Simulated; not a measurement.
# Cr2F6, r2SCAN +U: a self-consistent calculation at fixed positions

Program: an electronic-structure code (development build), plane waves with its own PAW datasets. The cell matches entry 2102656 of the Crystallography Open Database, at 0.989 times its volume per atom.

## Input

Lengths are in Å, energies in eV and positions fractional. Keys for the starting density, mixing and convergence are left out.

```yaml
crystal:
  lattice:
    - [2.35049021, 1.35705706, 4.38959738]
    - [-2.35049021, 1.35705706, 4.38959738]
    - [0.0, -2.71411412, 4.38959738]
  atoms:
    - { symbol: Cr, position: [0.0, 0.0, 0.0], spin: 3.0 }
    - { symbol: Cr, position: [0.5, 0.5, 0.5], spin: -3.0 }
    - { symbol: F, position: [0.9014, 0.5986, 0.25] }
    - { symbol: F, position: [0.25, 0.9014, 0.5986] }
    - { symbol: F, position: [0.5986, 0.25, 0.9014] }
    - { symbol: F, position: [0.0986, 0.4014, 0.75] }
    - { symbol: F, position: [0.75, 0.0986, 0.4014] }
    - { symbol: F, position: [0.4014, 0.75, 0.0986] }
kpoints:
  mp_grid: { grid: [5, 5, 5], shift: [0.0, 0.0, 0.0] }
magnetization:
  spin_polarized: true
scf:
  occupations: { method: fermi_dirac }
hamiltonian:
  pseudopotentials: { kind: paw }
  xc: r2scan
  hubbard:
    projectors: all-electron-ortho-atomic
    sites: [{ species: Cr, l: d, u_eff: 1.4 }]
basis:
  ecutwfc: 500
```

## Result

- Free energy: -11629.8259 eV per cell, -1453.7282 eV per atom (its zero depends on the PAW datasets)
- Energy extrapolated to zero smearing: -11629.8259 eV per cell
- Valence electrons: 70
- k-points at the start of the run: 23
- Spin: collinear
- Total spin moment of the cell: about 0.0 μB

Electrons near each atom are the smooth valence density's integral over a sphere (radii in Å: Cr 1.40, F 0.96). The spheres may overlap, only waves up to 11 Å⁻¹ are summed, and the values aren't ionic charges. The spin moments are the program's own, from other spheres that don't overlap.

| Atom | Electrons | Spin moment, μB |
|---|---|---|
| Cr 1 | 14.46 | 2.36 |
| Cr 2 | 14.46 | -2.36 |
| F 3 | 6.81 | 0.00 |
| F 4 | 6.81 | 0.00 |
| F 5 | 6.81 | 0.00 |
| F 6 | 6.81 | 0.00 |
| F 7 | 6.81 | 0.00 |
| F 8 | 6.81 | 0.00 |

Long-wave Fourier components of the smooth valence density, as its integral over the cell times exp(-iG·r), in electrons:

| h k l | d, Å | Re | Im |
|---|---|---|---|
| 0 1 1 | 3.463 | 21.7 | 0.00 |
| 1 0 1 | 3.463 | 21.7 | 0.00 |
| 1 1 0 | 3.463 | 21.7 | 0.00 |
| 1 1 2 | 2.560 | 14.8 | 0.00 |
| 2 1 1 | 2.560 | 14.8 | 0.00 |
| 1 2 1 | 2.560 | 14.8 | 0.00 |
| 0 1 -1 | 2.350 | 1.59 | 0.00 |
| 1 0 -1 | 2.350 | 1.59 | 0.00 |
| 1 -1 0 | 2.350 | 1.59 | 0.00 |
| 2 2 2 | 2.195 | -11.9 | 0.00 |
| 2 0 1 | 2.072 | 21.4 | 0.00 |
| 0 1 2 | 2.072 | 21.4 | 0.00 |
| 0 2 1 | 2.072 | -21.4 | 0.00 |
| 1 0 2 | 2.072 | -21.4 | 0.00 |

This state isn't known to be the ground state.
